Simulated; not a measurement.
# InYbEuCo2As2, PBE: a self-consistent calculation at fixed positions

Program: an electronic-structure code (development build), plane waves with its own PAW datasets. The cell is a stack of two films. It was generated, and needn't be a real material.

## Input

Lengths are in Å, energies in eV and positions fractional. Keys for the starting density, mixing and convergence are left out.

```yaml
crystal:
  lattice:
    - [3.99191, -0.021794, -0.04616]
    - [0.021794, -4.002734, 0.061769]
    - [-0.126326, -0.169042, 9.79408]
  atoms:
    - { symbol: In, position: [0.672173, 0.477656, 0.263331] }
    - { symbol: Yb, position: [0.180001, 0.915193, 0.083477], spin: 6.54 }
    - { symbol: Eu, position: [0.454762, 0.839253, 0.770952], spin: 6.07 }
    - { symbol: Co, position: [0.437147, 0.488323, 0.464875], spin: -3.0 }
    - { symbol: Co, position: [0.926118, 0.938067, 0.47656], spin: 0.0 }
    - { symbol: As, position: [0.979301, 0.450484, 0.922191] }
    - { symbol: As, position: [0.900711, 0.440138, 0.601754] }
kpoints:
  mp_grid: { grid: [5, 5, 2], shift: [0.0, 0.5, 0.0] }
magnetization:
  spin_polarized: true
scf:
  occupations: { method: fermi_dirac }
  lower_state_search: "off"
hamiltonian:
  pseudopotentials: { kind: paw }
  xc: pbe
basis:
  ecutwfc: 420
```

## Result

- Free energy: -48124.7118 eV per cell, -6874.9588 eV per atom (its zero depends on the PAW datasets)
- Valence electrons: 118
- Spin: collinear
- Total spin moment of the cell: about 5.5 μB

Electrons near each atom are the smooth valence density's integral over a sphere (radii in Å: In 1.40, Yb 1.40, Eu 1.40, Co 1.39, As 1.40). The spheres may overlap, only waves up to 11 Å⁻¹ are summed, and the values aren't ionic charges. The spin moments are the program's own, from other spheres that don't overlap.

| Atom | Electrons | Spin moment, μB |
|---|---|---|
| In 1 | 11.63 | 0.01 |
| Yb 2 | 22.14 | -0.01 |
| Eu 3 | 14.81 | 6.64 |
| Co 4 | 16.78 | -0.53 |
| Co 5 | 16.46 | -0.87 |
| As 6 | 14.21 | -0.04 |
| As 7 | 14.34 | 0.00 |

Long-wave Fourier components of the smooth valence density, as its integral over the cell times exp(-iG·r), in electrons:

| h k l | d, Å | Re | Im |
|---|---|---|---|
| 0 0 1 | 9.788 | -10.3 | 1.37 |
| 0 0 2 | 4.894 | 26.0 | -3.12 |
| 0 1 0 | 4.001 | -9.91 | 14.9 |
| 1 0 0 | 3.991 | 13.1 | -2.93 |
| 0 1 1 | 3.747 | 13.3 | 2.11 |
| 1 0 -1 | 3.728 | 10.9 | -21.7 |
| 1 0 1 | 3.664 | 6.37 | -19.0 |
| 0 1 -1 | 3.662 | 16.1 | 8.80 |
| 0 0 3 | 3.263 | -19.5 | -12.0 |
| 0 1 2 | 3.149 | 4.54 | -15.5 |
| 1 0 -2 | 3.131 | 33.5 | 2.45 |
| 1 0 2 | 3.056 | 16.2 | -18.5 |
| 0 1 -2 | 3.049 | -2.18 | 11.4 |
| 1 1 0 | 2.842 | 19.8 | -21.2 |

This state isn't known to be the ground state.
